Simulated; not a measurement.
# Ge2Zr6, r2SCAN: a self-consistent calculation at fixed positions

Program: an electronic-structure code (development build), plane waves with its own PAW datasets. The cell is a known structure type with other elements put in, at an estimated volume. It was generated, and needn't be a real material.

## Input

Lengths are in Å, energies in eV and positions fractional. Keys for the starting density, mixing and convergence are left out.

```yaml
crystal:
  lattice:
    - [5.463349, 0.0, 0.0]
    - [0.0, 5.463349, 0.0]
    - [0.0, 0.0, 5.463349]
  atoms:
    - { symbol: Ge, position: [0.0, 0.0, 0.0] }
    - { symbol: Ge, position: [0.5, 0.5, 0.5] }
    - { symbol: Zr, position: [0.25, 0.0, 0.5] }
    - { symbol: Zr, position: [0.5, 0.75, 0.0] }
    - { symbol: Zr, position: [0.75, 0.0, 0.5] }
    - { symbol: Zr, position: [0.5, 0.25, 0.0] }
    - { symbol: Zr, position: [0.0, 0.5, 0.75] }
    - { symbol: Zr, position: [0.0, 0.5, 0.25] }
kpoints:
  mp_grid: { grid: [4, 4, 4], shift: [0.5, 0.5, 0.5] }
magnetization:
  spin_polarized: false
scf:
  occupations: { method: fermi_dirac }
  lower_state_search: "off"
hamiltonian:
  pseudopotentials: { kind: paw }
  xc: r2scan
basis:
  ecutwfc: 500
```

## Result

- Free energy: -33779.1770 eV per cell, -4222.3971 eV per atom (its zero depends on the PAW datasets)
- Energy extrapolated to zero smearing: -33779.0154 eV per cell
- Valence electrons: 100
- k-points at the start of the run: 4
- Spin: not polarised

Electrons near each atom are the smooth valence density's integral over a sphere (radii in Å: Ge 1.40, Zr 1.40). The spheres may overlap, only waves up to 11 Å⁻¹ are summed, and the values aren't ionic charges.

| Atom | Electrons |
|---|---|
| Ge 1 | 13.08 |
| Ge 2 | 13.08 |
| Zr 3 | 10.16 |
| Zr 4 | 10.16 |
| Zr 5 | 10.16 |
| Zr 6 | 10.16 |
| Zr 7 | 10.16 |
| Zr 8 | 10.16 |

Long-wave Fourier components of the smooth valence density, as the integral over the cell of the density times exp(-iG·r), in electrons:

| h k l | d, Å | Re | Im |
|---|---|---|---|
| 0 1 1 | 3.863 | 6.70 | 0.00 |
| 0 1 -1 | 3.863 | 6.70 | 0.00 |
| 1 0 1 | 3.863 | 6.70 | 0.00 |
| 1 0 -1 | 3.863 | 6.70 | 0.00 |
| 1 1 0 | 3.863 | 6.70 | 0.00 |
| 1 -1 0 | 3.863 | 6.70 | 0.00 |
| 0 0 2 | 2.732 | 29.1 | 0.00 |
| 0 2 0 | 2.732 | 29.1 | 0.00 |
| 2 0 0 | 2.732 | 29.1 | 0.00 |
| 0 1 2 | 2.443 | 17.7 | 0.00 |
| 0 1 -2 | 2.443 | 17.7 | 0.00 |
| 0 2 1 | 2.443 | -17.7 | 0.00 |
| 0 2 -1 | 2.443 | -17.7 | 0.00 |
| 1 0 2 | 2.443 | -17.7 | 0.00 |

This state isn't known to be the ground state.
